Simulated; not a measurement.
# O8S2Ni2, r2SCAN: a self-consistent calculation at fixed positions

Program: an electronic-structure code (development build), plane waves with its own PAW datasets. The cell is a known structure type with other elements put in, at an estimated volume. It was generated, and needn't be a real material.

## Input

Lengths are in Å, energies in eV and positions fractional. Keys for the starting density, mixing and convergence are left out.

```yaml
crystal:
  lattice:
    - [2.616918, 3.918601, 0.0]
    - [2.616918, -3.918601, 0.0]
    - [0.0, 0.0, -6.148742]
  atoms:
    - { symbol: O, position: [0.718, 0.772, 0.75] }
    - { symbol: O, position: [0.282, 0.228, 0.25] }
    - { symbol: O, position: [0.772, 0.718, 0.25] }
    - { symbol: O, position: [0.228, 0.282, 0.75] }
    - { symbol: O, position: [0.243, 0.757, 0.978] }
    - { symbol: O, position: [0.757, 0.243, 0.478] }
    - { symbol: O, position: [0.757, 0.243, 0.022] }
    - { symbol: O, position: [0.243, 0.757, 0.522] }
    - { symbol: S, position: [0.354, 0.646, 0.75] }
    - { symbol: S, position: [0.646, 0.354, 0.25] }
    - { symbol: Ni, position: [0.0, 0.0, 0.0] }
    - { symbol: Ni, position: [0.0, 0.0, 0.5] }
kpoints:
  mp_grid: { grid: [4, 4, 3], shift: [0.5, 0.5, 0.0] }
magnetization:
  spin_polarized: false
scf:
  occupations: { method: fermi_dirac, width: 0.0454 }
  lower_state_search: "off"
hamiltonian:
  pseudopotentials: { kind: paw }
  xc: r2scan
basis:
  ecutwfc: 500
```

## Result

- Free energy: -18040.7182 eV per cell, -1503.3932 eV per atom (its zero depends on the PAW datasets)
- Energy extrapolated to zero smearing: -18040.6940 eV per cell
- Valence electrons: 96
- k-points at the start of the run: 12
- Spin: not polarised

Electrons near each atom are the smooth valence density's integral over a sphere (radii in Å: O 0.95, S 1.32, Ni 1.38). The spheres may overlap, only waves up to 11 Å⁻¹ are summed, and the values aren't ionic charges.

| Atom | Electrons |
|---|---|
| O 1 | 5.83 |
| O 2 | 5.83 |
| O 3 | 5.83 |
| O 4 | 5.83 |
| O 5 | 5.73 |
| O 6 | 5.73 |
| O 7 | 5.73 |
| O 8 | 5.73 |
| S 9 | 7.76 |
| S 10 | 7.76 |
| Ni 11 | 18.03 |
| Ni 12 | 18.03 |

Long-wave Fourier components of the smooth valence density, as its integral over the cell times exp(-iG·r), in electrons:

| h k l | d, Å | Re | Im |
|---|---|---|---|
| 0 1 0 | 4.353 | 26.6 | 0.00 |
| 1 0 0 | 4.353 | 26.6 | 0.00 |
| 1 -1 0 | 3.919 | 26.9 | 0.00 |
| 0 1 1 | 3.553 | -7.24 | 0.00 |
| 0 1 -1 | 3.553 | 7.24 | 0.00 |
| 1 0 1 | 3.553 | 7.24 | 0.00 |
| 1 0 -1 | 3.553 | -7.24 | 0.00 |
| 1 -1 1 | 3.305 | -10.8 | 0.00 |
| 1 -1 -1 | 3.305 | 10.8 | 0.00 |
| 0 0 2 | 3.074 | 22.1 | 0.00 |
| 1 1 0 | 2.617 | 28.3 | 0.00 |
| 0 1 2 | 2.511 | 27.7 | 0.00 |
| 0 1 -2 | 2.511 | 27.7 | 0.00 |
| 1 0 2 | 2.511 | 27.7 | 0.00 |

This state isn't known to be the ground state.
